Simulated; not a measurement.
# Ag4S4C4N4, PBE: a self-consistent calculation at fixed positions

Program: an electronic-structure code (development build), plane waves with its own PAW datasets. The cell is strained, with displaced atoms. It was generated, and needn't be a real material.

## Input

Lengths are in Å, energies in eV and positions fractional. Keys for the starting density, mixing and convergence are left out.

```yaml
crystal:
  lattice:
    - [4.268547, 4.009918, -0.042021]
    - [4.348667, -4.097992, 0.187662]
    - [0.39043, 0.229803, -8.275877]
  atoms:
    - { symbol: Ag, position: [0.463712, 0.749677, 0.91999] }
    - { symbol: Ag, position: [0.234791, 0.558344, 0.601768] }
    - { symbol: Ag, position: [0.538265, 0.253141, 0.100553] }
    - { symbol: Ag, position: [0.760636, 0.465321, 0.415792] }
    - { symbol: S, position: [0.687837, 0.752612, 0.186835] }
    - { symbol: S, position: [0.229547, 0.301177, 0.318643] }
    - { symbol: S, position: [0.288115, 0.241053, 0.809037] }
    - { symbol: S, position: [0.760769, 0.704166, 0.690133] }
    - { symbol: C, position: [0.958005, 0.758005, 0.100409] }
    - { symbol: C, position: [0.241364, 0.034151, 0.393511] }
    - { symbol: C, position: [0.054671, 0.25605, 0.893841] }
    - { symbol: C, position: [0.754704, 0.976025, 0.611009] }
    - { symbol: "N", position: [0.155097, 0.743935, 0.039809] }
    - { symbol: "N", position: [0.249521, 0.87717, 0.463858] }
    - { symbol: "N", position: [0.866753, 0.272702, 0.936632] }
    - { symbol: "N", position: [0.727165, 0.159075, 0.548114] }
kpoints:
  mp_grid: { grid: [3, 3, 2], shift: [0.5, 0.5, 0.0] }
magnetization:
  spin_polarized: false
scf:
  occupations: { method: fermi_dirac }
  lower_state_search: "off"
hamiltonian:
  pseudopotentials: { kind: paw }
  xc: pbe
basis:
  ecutwfc: 420
```

## Result

- Free energy: -36504.2370 eV per cell, -2281.5148 eV per atom (its zero depends on the PAW datasets)
- Energy extrapolated to zero smearing: -36504.2369 eV per cell
- Valence electrons: 136
- k-points at the start of the run: 10
- Spin: not polarised

Electrons near each atom are the smooth valence density's integral over a sphere (radii in Å: Ag 1.40, S 1.32, C 1.06, N 1.02). The spheres may overlap, only waves up to 11 Å⁻¹ are summed, and the values aren't ionic charges.

| Atom | Electrons |
|---|---|
| Ag 1 | 18.11 |
| Ag 2 | 17.92 |
| Ag 3 | 17.92 |
| Ag 4 | 17.96 |
| S 5 | 5.55 |
| S 6 | 5.54 |
| S 7 | 5.97 |
| S 8 | 5.48 |
| C 9 | 4.54 |
| C 10 | 4.97 |
| C 11 | 5.28 |
| C 12 | 4.47 |
| N 13 | 5.22 |
| N 14 | 5.44 |
| N 15 | 5.40 |
| N 16 | 5.17 |

Long-wave Fourier components of the smooth valence density, as its integral over the cell times exp(-iG·r), in electrons:

| h k l | d, Å | Re | Im |
|---|---|---|---|
| 0 0 1 | 8.271 | 0.14 | 1.11 |
| 0 1 0 | 5.966 | -23.6 | 1.51 |
| 1 0 0 | 5.835 | -20.3 | -0.66 |
| 1 0 1 | 4.913 | -5.32 | 1.41 |
| 0 1 -1 | 4.885 | 30.0 | 1.59 |
| 0 1 1 | 4.794 | 1.21 | -0.17 |
| 1 0 -1 | 4.635 | -33.2 | -3.97 |
| 1 1 0 | 4.306 | 7.92 | -2.19 |
| 0 0 2 | 4.136 | 29.8 | -2.23 |
| 1 -1 0 | 4.048 | -13.7 | -1.30 |
| 1 1 1 | 3.869 | -0.56 | 0.33 |
| 1 1 -1 | 3.772 | 1.16 | -0.83 |
| 1 -1 1 | 3.720 | -30.4 | 1.55 |
| 1 -1 -1 | 3.558 | 36.5 | 5.72 |

This state isn't known to be the ground state.
